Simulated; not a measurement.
# Si, PBE: a self-consistent calculation at fixed positions

Program: an electronic-structure code (development build), plane waves with its own PAW datasets. The system is an isolated atom, molecule or cluster in a periodic box.

## Input

Lengths are in Å, energies in eV and positions fractional. Keys for the starting density, mixing and convergence are left out.

```yaml
crystal:
  lattice:
    - [7.491706, 0.0, 0.0]
    - [0.0, 5.551011, 0.0]
    - [0.0, 0.0, 7.213846]
  atoms:
    - { symbol: Si, position: [0.060442, 0.551361, 0.804544] }
kpoints:
  mp_grid: { grid: [1, 1, 1], shift: [0.0, 0.0, 0.0] }
magnetization:
  spin_polarized: false
scf:
  occupations: { method: fermi_dirac }
  lower_state_search: "off"
hamiltonian:
  pseudopotentials: { kind: paw }
  xc: pbe
basis:
  ecutwfc: 420
```

## Result

- Free energy: -630.6995 eV per cell, -630.6995 eV per atom (its zero depends on the PAW datasets)
- Energy extrapolated to zero smearing: -630.5191 eV per cell
- Valence electrons: 4
- k-points at the start of the run: 1
- Spin: not polarised

Electrons near each atom are the smooth valence density's integral over a sphere (radii in Å: Si 1.40). The spheres may overlap, only waves up to 11 Å⁻¹ are summed, and the values aren't ionic charges.

| Atom | Electrons |
|---|---|
| Si 1 | 2.54 |

Long-wave Fourier components of the smooth valence density, as its integral over the cell times exp(-iG·r), in electrons:

| h k l | d, Å | Re | Im |
|---|---|---|---|
| 1 0 0 | 7.492 | 2.89 | -1.15 |
| 0 0 1 | 7.214 | 1.03 | 2.88 |
| 0 1 0 | 5.551 | -2.59 | 0.87 |
| 1 0 1 | 5.196 | 1.59 | 1.80 |
| 1 0 -1 | 5.196 | -0.09 | -2.40 |
| 1 1 0 | 4.460 | -1.65 | 1.39 |
| 1 -1 0 | 4.460 | -2.15 | 0.12 |
| 0 1 1 | 4.399 | -1.31 | -1.67 |
| 0 1 -1 | 4.399 | -0.04 | 2.12 |
| 1 1 1 | 3.794 | -1.46 | -0.84 |
| 1 1 -1 | 3.794 | 0.59 | 1.57 |
| 1 -1 1 | 3.794 | -0.66 | -1.55 |
| 1 -1 -1 | 3.794 | -0.47 | 1.61 |
| 2 0 0 | 3.746 | 1.08 | -1.03 |

This state isn't known to be the ground state.
